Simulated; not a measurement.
# As4Sc2Rb2, a composed functional: a self-consistent calculation at fixed positions

Program: an electronic-structure code (development build), plane waves with its own PAW datasets. The cell is a known structure type with other elements put in, then strained and with its atoms displaced. It was generated, and needn't be a real material.

## Input

Lengths are in Å, energies in eV and positions fractional. Keys for the starting density, mixing and convergence are left out.

```yaml
crystal:
  lattice:
    - [3.523573, -0.025928, 0.023422]
    - [-1.784241, 3.090727, -0.025861]
    - [0.092117, -0.06426, 13.998708]
  atoms:
    - { symbol: As, position: [0.334813, 0.677541, 0.083706] }
    - { symbol: As, position: [0.645801, 0.318818, 0.582933] }
    - { symbol: As, position: [0.363851, 0.66775, 0.410409] }
    - { symbol: As, position: [0.659382, 0.342405, 0.908556] }
    - { symbol: Sc, position: [0.99227, 0.005404, 0.994223] }
    - { symbol: Sc, position: [0.98382, 0.973707, 0.497553] }
    - { symbol: Rb, position: [0.642796, 0.298344, 0.245006] }
    - { symbol: Rb, position: [0.332796, 0.6484, 0.751356] }
kpoints:
  mp_grid: { grid: [6, 6, 2], shift: [0.5, 0.0, 0.0] }
magnetization:
  spin_polarized: false
scf:
  occupations: { method: fermi_dirac, width: 0.0169 }
  lower_state_search: "off"
hamiltonian:
  pseudopotentials: { kind: paw }
  xc: { exchange: r2scan, correlation: pbe }
basis:
  ecutwfc: 500
```

## Result

- Free energy: -30291.0024 eV per cell, -3786.3753 eV per atom (its zero depends on the PAW datasets)
- Energy extrapolated to zero smearing: -30291.0002 eV per cell
- Valence electrons: 100
- k-points at the start of the run: 36
- Spin: not polarised

Electrons near each atom are the smooth valence density's integral over a sphere (radii in Å: As 1.40, Sc 1.40, Rb 1.40). The spheres may overlap, only waves up to 11 Å⁻¹ are summed, and the values aren't ionic charges.

| Atom | Electrons |
|---|---|
| As 1 | 14.50 |
| As 2 | 14.52 |
| As 3 | 14.53 |
| As 4 | 14.57 |
| Sc 5 | 10.54 |
| Sc 6 | 10.60 |
| Rb 7 | 7.64 |
| Rb 8 | 7.64 |

Long-wave Fourier components of the smooth valence density, as its integral over the cell times exp(-iG·r), in electrons:

| h k l | d, Å | Re | Im |
|---|---|---|---|
| 0 0 1 | 13.997 | 0.21 | 0.31 |
| 0 0 2 | 6.999 | 29.9 | 1.82 |
| 0 0 3 | 4.666 | -1.41 | 0.45 |
| 0 0 4 | 3.499 | -1.65 | -0.40 |
| 0 1 0 | 3.077 | -10.4 | 0.45 |
| 1 -1 0 | 3.077 | -9.17 | 0.29 |
| 1 0 0 | 3.039 | -15.5 | 0.82 |
| 1 -1 1 | 3.015 | 10.0 | 0.90 |
| 0 1 -1 | 3.011 | -11.7 | 1.24 |
| 0 1 1 | 3.000 | 10.5 | -1.43 |
| 1 -1 -1 | 2.995 | -13.0 | -0.69 |
| 1 0 1 | 2.974 | -8.29 | -0.41 |
| 1 0 -1 | 2.965 | 12.0 | -1.87 |
| 1 -1 2 | 2.833 | 7.09 | 2.52 |

This state isn't known to be the ground state.
